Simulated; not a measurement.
# S3Be3O12, PBE: a self-consistent calculation at fixed positions

Program: an electronic-structure code (development build), plane waves with its own PAW datasets. The cell is a slab in vacuum. It was generated, and needn't be a real material.

## Input

Lengths are in Å, energies in eV and positions fractional. Keys for the starting density, mixing and convergence are left out.

```yaml
crystal:
  lattice:
    - [4.6272, 0.0, 0.0]
    - [1.999139, 4.045327, 0.0]
    - [0.0, 0.0, 24.37369567]
  atoms:
    - { symbol: S, position: [0.811219, 0.830826, 0.36648056] }
    - { symbol: S, position: [0.358341, 0.625149, 0.50632159] }
    - { symbol: S, position: [0.991321, 0.37149, 0.65655661] }
    - { symbol: Be, position: [0.457164, 0.55026, 0.40001428] }
    - { symbol: Be, position: [0.022241, 0.29571, 0.54876941] }
    - { symbol: Be, position: [0.640801, 0.020673, 0.69887869] }
    - { symbol: O, position: [0.518393, 0.213206, 0.3577923] }
    - { symbol: O, position: [0.116274, 0.978633, 0.51085805] }
    - { symbol: O, position: [0.703937, 0.727573, 0.66406526] }
    - { symbol: O, position: [0.101175, 0.841484, 0.36626713] }
    - { symbol: O, position: [0.695375, 0.630979, 0.52151095] }
    - { symbol: O, position: [0.273753, 0.33488, 0.68548108] }
    - { symbol: O, position: [0.676943, 0.663962, 0.39329893] }
    - { symbol: O, position: [0.275529, 0.434874, 0.5510244] }
    - { symbol: O, position: [0.888541, 0.175607, 0.7009823] }
    - { symbol: O, position: [0.863649, 0.691729, 0.2990177] }
    - { symbol: O, position: [0.45708, 0.450217, 0.45710218] }
    - { symbol: O, position: [0.024692, 0.231123, 0.60889071] }
kpoints:
  mp_grid: { grid: [4, 5, 1], shift: [0.5, 0.5, 0.0] }
magnetization:
  spin_polarized: false
scf:
  occupations: { method: fermi_dirac }
hamiltonian:
  pseudopotentials: { kind: paw }
  xc: pbe
basis:
  ecutwfc: 420
```

## Result

- Free energy: -9783.6987 eV per cell, -543.5388 eV per atom (its zero depends on the PAW datasets)
- Energy extrapolated to zero smearing: -9783.6244 eV per cell
- Valence electrons: 96
- k-points at the start of the run: 10
- Spin: not polarised

Electrons near each atom are the smooth valence density's integral over a sphere (radii in Å: S 1.32, Be 1.31, O 0.95). The spheres may overlap, only waves up to 11 Å⁻¹ are summed, and the values aren't ionic charges.

| Atom | Electrons |
|---|---|
| S 1 | 9.91 |
| S 2 | 9.64 |
| S 3 | 10.49 |
| Be 4 | 5.80 |
| Be 5 | 5.05 |
| Be 6 | 4.04 |
| O 7 | 5.72 |
| O 8 | 5.98 |
| O 9 | 5.92 |
| O 10 | 6.08 |
| O 11 | 5.82 |
| O 12 | 6.05 |
| O 13 | 6.33 |
| O 14 | 5.96 |
| O 15 | 5.90 |
| O 16 | 5.50 |
| O 17 | 6.16 |
| O 18 | 6.32 |

Long-wave Fourier components of the smooth valence density, as its integral over the cell times exp(-iG·r), in electrons:

| h k l | d, Å | Re | Im |
|---|---|---|---|
| 0 0 1 | 24.374 | -66.4 | 4.93 |
| 0 0 2 | 12.187 | 8.62 | -1.24 |
| 0 0 3 | 8.125 | 22.2 | -6.05 |
| 0 0 4 | 6.093 | -9.24 | 4.37 |
| 0 0 5 | 4.875 | -16.8 | 9.01 |
| 1 0 0 | 4.148 | 5.21 | 4.51 |
| 1 0 1 | 4.090 | 5.12 | 8.43 |
| 1 0 -1 | 4.090 | -4.87 | -6.21 |
| 0 0 6 | 4.062 | 23.5 | -22.0 |
| 0 1 0 | 4.045 | -12.2 | 2.40 |
| 0 1 1 | 3.991 | 28.8 | -5.86 |
| 0 1 -1 | 3.991 | -7.02 | -1.02 |
| 1 0 2 | 3.927 | -15.5 | -22.0 |
| 1 0 -2 | 3.927 | -2.55 | 0.17 |

This state isn't known to be the ground state.
